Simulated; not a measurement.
# SeClCu3S3, PBE with spin-orbit coupling: a self-consistent calculation at fixed positions

Program: an electronic-structure code (development build), plane waves with its own PAW datasets. The cell is a known structure type with other elements put in, then strained and with its atoms displaced. It was generated, and needn't be a real material.

## Input

Lengths are in Å, energies in eV and positions fractional. Keys for the starting density, mixing and convergence are left out.

```yaml
crystal:
  lattice:
    - [3.612578, 2.210902, 3.333186]
    - [-3.523069, 2.041688, 3.341875]
    - [-0.101789, -4.154656, 3.277516]
  atoms:
    - { symbol: Se, position: [0.276891, 0.225387, 0.245747] }
    - { symbol: Cl, position: [0.549003, 0.579475, 0.556394] }
    - { symbol: Cu, position: [0.761782, 0.200135, 0.780343] }
    - { symbol: Cu, position: [0.758502, 0.760133, 0.178024] }
    - { symbol: Cu, position: [0.204709, 0.767543, 0.762848] }
    - { symbol: S, position: [0.984546, 0.46091, 0.946713] }
    - { symbol: S, position: [0.959133, 0.958434, 0.513761] }
    - { symbol: S, position: [0.45822, 0.959094, 0.993997] }
kpoints:
  mp_grid: { grid: [4, 4, 4], shift: [0.5, 0.5, 0.5] }
magnetization:
  noncollinear: true
  spin_orbit: true
scf:
  occupations: { method: fermi_dirac }
hamiltonian:
  pseudopotentials: { kind: paw_fr }
  xc: pbe
basis:
  ecutwfc: 420
```

## Result

- Free energy: -29132.1018 eV per cell, -3641.5127 eV per atom (its zero depends on the PAW datasets)
- Energy extrapolated to zero smearing: -29132.0794 eV per cell
- Valence electrons: 98
- k-points at the start of the run: 32
- Spin: spinor wavefunctions, with every site's spin moment under 0.01 μB

Electrons near each atom are the smooth valence density's integral over a sphere (radii in Å: Se 1.40, Cl 1.28, Cu 1.40, S 1.32). The spheres may overlap, only waves up to 11 Å⁻¹ are summed, and the values aren't ionic charges.

| Atom | Electrons |
|---|---|
| Se 1 | 14.93 |
| Cl 2 | 6.31 |
| Cu 3 | 18.83 |
| Cu 4 | 18.81 |
| Cu 5 | 19.16 |
| S 6 | 5.44 |
| S 7 | 5.55 |
| S 8 | 5.69 |

Long-wave Fourier components of the smooth valence density, as its integral over the cell times exp(-iG·r), in electrons:

| h k l | d, Å | Re | Im |
|---|---|---|---|
| 1 0 0 | 5.357 | 3.98 | 6.43 |
| 0 0 1 | 5.262 | 11.6 | 8.85 |
| 0 1 0 | 5.215 | 9.87 | 8.23 |
| 1 1 0 | 3.936 | 2.96 | 4.06 |
| 0 1 1 | 3.898 | 2.77 | 3.80 |
| 1 0 1 | 3.827 | 2.78 | 12.4 |
| 1 0 -1 | 3.684 | 0.11 | -1.06 |
| 1 -1 0 | 3.565 | -1.00 | -2.43 |
| 0 1 -1 | 3.536 | 1.13 | 0.47 |
| 1 1 1 | 3.317 | -16.6 | 54.8 |
| 1 -1 -1 | 3.009 | -4.39 | 49.7 |
| 1 1 -1 | 3.009 | -8.82 | -51.5 |
| 1 -1 1 | 2.897 | -10.6 | -48.2 |
| 2 0 0 | 2.679 | -40.2 | 0.13 |

This state isn't known to be the ground state.
